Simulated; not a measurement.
# GaO2Cu, PBE0: a self-consistent calculation at fixed positions

Program: an electronic-structure code (development build), plane waves with its own PAW datasets. The cell is strained, with displaced atoms. It was generated, and needn't be a real material.

## Input

Lengths are in Å, energies in eV and positions fractional. Keys for the starting density, mixing and convergence are left out.

```yaml
crystal:
  lattice:
    - [0.789289, -1.361379, -2.628733]
    - [0.026071, 1.508227, -2.592387]
    - [5.037795, 1.335371, 2.553017]
  atoms:
    - { symbol: Ga, position: [0.467313, 0.514381, 0.486478] }
    - { symbol: O, position: [0.082538, 0.140065, 0.345161] }
    - { symbol: O, position: [0.900662, 0.893036, 0.648958] }
    - { symbol: Cu, position: [0.008121, 0.00746, 0.031569], spin: 1.0 }
kpoints:
  mp_grid: { grid: [4, 4, 2], shift: [0, 0, 0] }
magnetization:
  spin_polarized: true
scf:
  occupations: { method: fermi_dirac, width: 0.0733 }
hamiltonian:
  pseudopotentials: { kind: paw }
  xc: pbe0
basis:
  ecutwfc: 420
```

## Result

The hybrid ran on the mesh above. Its free energy and density were then corrected to a 7×7×3 mesh, by adding the change that a PBE run showed between the two meshes.

- Free energy: -11541.9749 eV per cell, -2885.4937 eV per atom (its zero depends on the PAW datasets)
- Valence electrons: 44
- k-points at the start of the run: 20
- Spin: collinear, with every site's spin moment under 0.01 μB

Electrons near each atom are the smooth valence density's integral over a sphere (radii in Å: Ga 1.40, O 0.95, Cu 1.40). The spheres may overlap, only waves up to 11 Å⁻¹ are summed, and the values aren't ionic charges.

| Atom | Electrons |
|---|---|
| Ga 1 | 13.46 |
| O 2 | 5.93 |
| O 3 | 5.83 |
| Cu 4 | 18.92 |

Long-wave Fourier components of the smooth valence density, as the integral over the cell of the density times exp(-iG·r), in electrons:

| h k l | d, Å | Re | Im |
|---|---|---|---|
| 0 0 1 | 5.547 | -0.70 | -4.45 |
| 0 0 2 | 2.773 | 18.7 | -4.16 |
| 1 1 -1 | 2.606 | 10.6 | 0.73 |
| 1 0 0 | 2.587 | 12.2 | -2.03 |
| 0 1 0 | 2.532 | 10.9 | -0.49 |
| 1 1 0 | 2.526 | 23.2 | -0.47 |
| 1 0 -1 | 2.490 | 20.8 | 2.92 |
| 0 1 -1 | 2.446 | 22.1 | 0.44 |
| 1 0 1 | 2.222 | 12.8 | -1.37 |
| 1 1 -2 | 2.221 | 12.5 | 3.87 |
| 0 1 1 | 2.183 | 12.6 | -2.46 |
| 1 1 1 | 2.079 | -1.74 | -4.72 |
| 1 0 -2 | 2.049 | -1.14 | 3.65 |
| 0 1 -2 | 2.027 | -1.51 | 6.61 |

This state isn't known to be the ground state.
